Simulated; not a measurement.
# H8Hf4, r2SCAN: a self-consistent calculation at fixed positions

Program: an electronic-structure code (development build), plane waves with its own PAW datasets. The cell is a slab in vacuum. It was generated, and needn't be a real material.

## Input

Lengths are in Å, energies in eV and positions fractional. Keys for the starting density, mixing and convergence are left out.

```yaml
crystal:
  lattice:
    - [3.331999, 0.0, 0.0]
    - [-1.42739, 2.968849, 0.0]
    - [0.0, 0.0, 26.75828944]
  atoms:
    - { symbol: H, position: [0.49182, 0.488753, 0.37708455] }
    - { symbol: H, position: [0.928763, 0.096591, 0.47650814] }
    - { symbol: H, position: [0.423067, 0.778656, 0.57509805] }
    - { symbol: H, position: [0.737695, 0.444029, 0.68234143] }
    - { symbol: H, position: [0.821016, 0.156909, 0.31765857] }
    - { symbol: H, position: [0.212941, 0.763135, 0.42589437] }
    - { symbol: H, position: [0.675461, 0.413835, 0.53213277] }
    - { symbol: H, position: [0.943226, 0.026258, 0.62710668] }
    - { symbol: Hf, position: [0.216164, 0.8276, 0.35184265] }
    - { symbol: Hf, position: [0.572824, 0.430253, 0.45061939] }
    - { symbol: Hf, position: [0.991017, 0.08371, 0.55282753] }
    - { symbol: Hf, position: [0.416992, 0.663745, 0.65656344] }
kpoints:
  mp_grid: { grid: [6, 6, 1], shift: [0.0, 0.0, 0.0] }
magnetization:
  spin_polarized: false
scf:
  occupations: { method: fermi_dirac, width: 0.0133 }
  lower_state_search: "off"
hamiltonian:
  pseudopotentials: { kind: paw }
  xc: r2scan
efield:
  axis: 3
  dipole_correction: true
basis:
  ecutwfc: 500
```

## Result

- Free energy: -63062.7338 eV per cell, -5255.2278 eV per atom (its zero depends on the PAW datasets)
- Energy extrapolated to zero smearing: -63062.7319 eV per cell
- Valence electrons: 112
- k-points at the start of the run: 20
- Spin: not polarised

Electrons near each atom are the smooth valence density's integral over a sphere (radii in Å: H 0.66, Hf 1.40). The spheres may overlap, only waves up to 11 Å⁻¹ are summed, and the values aren't ionic charges.

| Atom | Electrons |
|---|---|
| H 1 | 0.77 |
| H 2 | 0.74 |
| H 3 | 0.75 |
| H 4 | 0.77 |
| H 5 | 0.67 |
| H 6 | 0.75 |
| H 7 | 0.75 |
| H 8 | 0.76 |
| Hf 9 | 23.98 |
| Hf 10 | 24.07 |
| Hf 11 | 24.14 |
| Hf 12 | 24.06 |

Long-wave Fourier components of the smooth valence density, as its integral over the cell times exp(-iG·r), in electrons:

| h k l | d, Å | Re | Im |
|---|---|---|---|
| 0 0 1 | 26.758 | -84.7 | 1.39 |
| 0 0 2 | 13.379 | 25.2 | -0.09 |
| 0 0 3 | 8.919 | 20.4 | -2.76 |
| 0 0 4 | 6.690 | -24.2 | 3.23 |
| 0 0 5 | 5.352 | -1.81 | 0.40 |
| 0 0 6 | 4.460 | 21.9 | -4.92 |
| 0 0 7 | 3.823 | -10.9 | 5.06 |
| 0 0 8 | 3.345 | -24.9 | 0.93 |
| 1 0 0 | 3.003 | -9.55 | -15.2 |
| 1 0 1 | 2.984 | -0.24 | 1.07 |
| 1 0 -1 | 2.984 | 9.49 | 10.6 |
| 0 0 9 | 2.973 | 57.1 | -8.78 |
| 0 1 0 | 2.969 | -1.63 | 13.4 |
| 0 1 1 | 2.951 | 1.09 | -6.36 |

This state isn't known to be the ground state.
